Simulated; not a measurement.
# PBO4, a composed functional: a self-consistent calculation at fixed positions

Program: an electronic-structure code (development build), plane waves with its own PAW datasets. The cell matches entry 1010299 of the Crystallography Open Database, at 1.006 times its volume per atom.

## Input

Lengths are in Å, energies in eV and positions fractional. Keys for the starting density, mixing and convergence are left out.

```yaml
crystal:
  lattice:
    - [0.0, 4.340782, 0.0]
    - [4.340782, 0.0, 0.0]
    - [2.170391, 2.170391, -3.326731]
  atoms:
    - { symbol: P, position: [0.0, 0.0, 0.0] }
    - { symbol: B, position: [0.75, 0.25, 0.5] }
    - { symbol: O, position: [0.391, 0.269, 0.738] }
    - { symbol: O, position: [0.731, 0.129, 0.262] }
    - { symbol: O, position: [0.871, 0.993, 0.738] }
    - { symbol: O, position: [0.007, 0.609, 0.262] }
kpoints:
  mp_grid: { grid: [5, 5, 5], shift: [0.0, 0.0, 0.0] }
magnetization:
  spin_polarized: false
scf:
  occupations: { method: fermi_dirac }
  lower_state_search: "off"
hamiltonian:
  pseudopotentials: { kind: paw }
  xc:
    exchange: { pbe: { weight: 1.0, kappa: 1.129, mu: 0.2438 } }
    correlation: pbe
basis:
  ecutwfc: 420
```

## Result

- Free energy: -3205.1167 eV per cell, -534.1861 eV per atom (its zero depends on the PAW datasets)
- Energy extrapolated to zero smearing: -3205.1167 eV per cell
- Valence electrons: 32
- k-points at the start of the run: 21
- Spin: not polarised

Electrons near each atom are the smooth valence density's integral over a sphere (radii in Å: P 1.39, B 1.15, O 0.95). The spheres may overlap, only waves up to 11 Å⁻¹ are summed, and the values aren't ionic charges.

| Atom | Electrons |
|---|---|
| P 1 | 9.52 |
| B 2 | 5.39 |
| O 3 | 6.06 |
| O 4 | 6.06 |
| O 5 | 6.06 |
| O 6 | 6.06 |

Long-wave Fourier components of the smooth valence density, as its integral over the cell times exp(-iG·r), in electrons:

| h k l | d, Å | Re | Im |
|---|---|---|---|
| 0 1 0 | 3.635 | 6.01 | -6.59 |
| 0 1 1 | 3.635 | 6.01 | 6.59 |
| 1 0 0 | 3.635 | 6.01 | 6.59 |
| 1 0 1 | 3.635 | 6.01 | -6.59 |
| 0 0 1 | 3.327 | -0.89 | 0.00 |
| 1 1 1 | 3.069 | -0.32 | 0.00 |
| 1 -1 0 | 3.069 | -0.32 | 0.00 |
| 1 1 0 | 2.256 | 1.31 | 10.9 |
| 1 1 2 | 2.256 | 1.31 | -10.9 |
| 1 -1 1 | 2.256 | 1.31 | 10.9 |
| 1 -1 -1 | 2.256 | 1.31 | -10.9 |
| 0 2 1 | 2.170 | -6.69 | 0.00 |
| 2 0 1 | 2.170 | -6.69 | 0.00 |
| 0 1 2 | 1.975 | -2.51 | 2.30 |

This state isn't known to be the ground state.
